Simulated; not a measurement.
# LuPd, r2SCAN: a self-consistent calculation at fixed positions

Program: an electronic-structure code (development build), plane waves with its own PAW datasets. The cell is a known structure type with other elements put in, at an estimated volume. It was generated, and needn't be a real material.

## Input

Lengths are in Å, energies in eV and positions fractional. Keys for the starting density, mixing and convergence are left out.

```yaml
crystal:
  lattice:
    - [3.411385, 0.0, 0.0]
    - [0.0, 3.411385, 0.0]
    - [0.0, 0.0, 3.411385]
  atoms:
    - { symbol: Lu, position: [0.0, 0.0, 0.0] }
    - { symbol: Pd, position: [0.5, 0.5, 0.5] }
kpoints:
  mp_grid: { grid: [5, 5, 5], shift: [0.0, 0.0, 0.0] }
magnetization:
  spin_polarized: false
scf:
  occupations: { method: fermi_dirac }
  lower_state_search: "off"
hamiltonian:
  pseudopotentials: { kind: paw }
  xc: r2scan
basis:
  ecutwfc: 500
```

## Result

- Free energy: -21731.2727 eV per cell, -10865.6364 eV per atom (its zero depends on the PAW datasets)
- Energy extrapolated to zero smearing: -21731.2501 eV per cell
- Valence electrons: 43
- k-points at the start of the run: 10
- Spin: not polarised

Electrons near each atom are the smooth valence density's integral over a sphere (radii in Å: Lu 1.40, Pd 1.40). The spheres may overlap, only waves up to 11 Å⁻¹ are summed, and the values aren't ionic charges.

| Atom | Electrons |
|---|---|
| Lu 1 | 22.92 |
| Pd 2 | 17.38 |

Long-wave Fourier components of the smooth valence density, as its integral over the cell times exp(-iG·r), in electrons:

| h k l | d, Å | Re | Im |
|---|---|---|---|
| 0 0 1 | 3.411 | 5.55 | 0.00 |
| 0 1 0 | 3.411 | 5.55 | 0.00 |
| 1 0 0 | 3.411 | 5.55 | 0.00 |
| 0 1 1 | 2.412 | 24.3 | 0.00 |
| 0 1 -1 | 2.412 | 24.3 | 0.00 |
| 1 0 1 | 2.412 | 24.3 | 0.00 |
| 1 0 -1 | 2.412 | 24.3 | 0.00 |
| 1 1 0 | 2.412 | 24.3 | 0.00 |
| 1 -1 0 | 2.412 | 24.3 | 0.00 |
| 1 1 1 | 1.970 | 5.28 | 0.00 |
| 1 1 -1 | 1.970 | 5.28 | 0.00 |
| 1 -1 1 | 1.970 | 5.28 | 0.00 |
| 1 -1 -1 | 1.970 | 5.28 | 0.00 |
| 0 0 2 | 1.706 | 16.0 | 0.00 |

This state isn't known to be the ground state.
